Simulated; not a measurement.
# OsScBa2O6, r2SCAN: a self-consistent calculation at fixed positions

Program: an electronic-structure code (development build), plane waves with its own PAW datasets. The cell is a known structure type with other elements put in, at an estimated volume. It was generated, and needn't be a real material.

## Input

Lengths are in Å, energies in eV and positions fractional. Keys for the starting density, mixing and convergence are left out.

```yaml
crystal:
  lattice:
    - [0.0, 4.0901301, 4.0901301]
    - [4.0901301, 0.0, 4.0901301]
    - [4.0901301, 4.0901301, 0.0]
  atoms:
    - { symbol: Os, position: [0.0, 0.0, 0.0], spin: 2.0 }
    - { symbol: Sc, position: [0.5, 0.5, 0.5] }
    - { symbol: Ba, position: [0.25, 0.25, 0.25] }
    - { symbol: Ba, position: [0.75, 0.75, 0.75] }
    - { symbol: O, position: [0.75916046, 0.24083954, 0.24083954] }
    - { symbol: O, position: [0.24083954, 0.75916046, 0.75916046] }
    - { symbol: O, position: [0.24083954, 0.75916046, 0.24083954] }
    - { symbol: O, position: [0.75916046, 0.24083954, 0.75916046] }
    - { symbol: O, position: [0.24083954, 0.24083954, 0.75916046] }
    - { symbol: O, position: [0.75916046, 0.75916046, 0.24083954] }
kpoints:
  mp_grid: { grid: [4, 4, 4], shift: [0.0, 0.0, 0.0] }
magnetization:
  spin_polarized: true
scf:
  occupations: { method: fermi_dirac }
hamiltonian:
  pseudopotentials: { kind: paw }
  xc: r2scan
basis:
  ecutwfc: 500
```

## Result

- Free energy: -28890.8785 eV per cell, -2889.0879 eV per atom (its zero depends on the PAW datasets)
- Energy extrapolated to zero smearing: -28890.8712 eV per cell
- Valence electrons: 83
- k-points at the start of the run: 8
- Spin: collinear
- Total spin moment of the cell: about 3.0 μB

Electrons near each atom are the smooth valence density's integral over a sphere (radii in Å: Os 1.40, Sc 1.40, Ba 1.40, O 0.95). The spheres may overlap, only waves up to 11 Å⁻¹ are summed, and the values aren't ionic charges. The spin moments are the program's own, from other spheres that don't overlap.

| Atom | Electrons | Spin moment, μB |
|---|---|---|
| Os 1 | 15.42 | 1.34 |
| Sc 2 | 9.94 | 0.02 |
| Ba 3 | 7.39 | 0.01 |
| Ba 4 | 7.39 | 0.01 |
| O 5 | 5.75 | 0.12 |
| O 6 | 5.75 | 0.12 |
| O 7 | 5.75 | 0.12 |
| O 8 | 5.75 | 0.12 |
| O 9 | 5.75 | 0.12 |
| O 10 | 5.75 | 0.12 |

Long-wave Fourier components of the smooth valence density, as its integral over the cell times exp(-iG·r), in electrons:

| h k l | d, Å | Re | Im |
|---|---|---|---|
| 0 0 1 | 4.723 | 5.72 | 0.00 |
| 0 1 0 | 4.723 | 5.72 | 0.00 |
| 1 0 0 | 4.723 | 5.72 | 0.00 |
| 1 1 1 | 4.723 | 5.72 | 0.00 |
| 0 1 1 | 4.090 | 18.8 | 0.00 |
| 1 0 1 | 4.090 | 18.8 | 0.00 |
| 1 1 0 | 4.090 | 18.8 | 0.00 |
| 0 1 -1 | 2.892 | 12.2 | 0.00 |
| 1 0 -1 | 2.892 | 12.2 | 0.00 |
| 1 1 2 | 2.892 | 12.2 | 0.00 |
| 1 -1 0 | 2.892 | 12.2 | 0.00 |
| 1 2 1 | 2.892 | 12.2 | 0.00 |
| 2 1 1 | 2.892 | 12.2 | 0.00 |
| 0 1 2 | 2.466 | 1.43 | 0.00 |

This state isn't known to be the ground state.
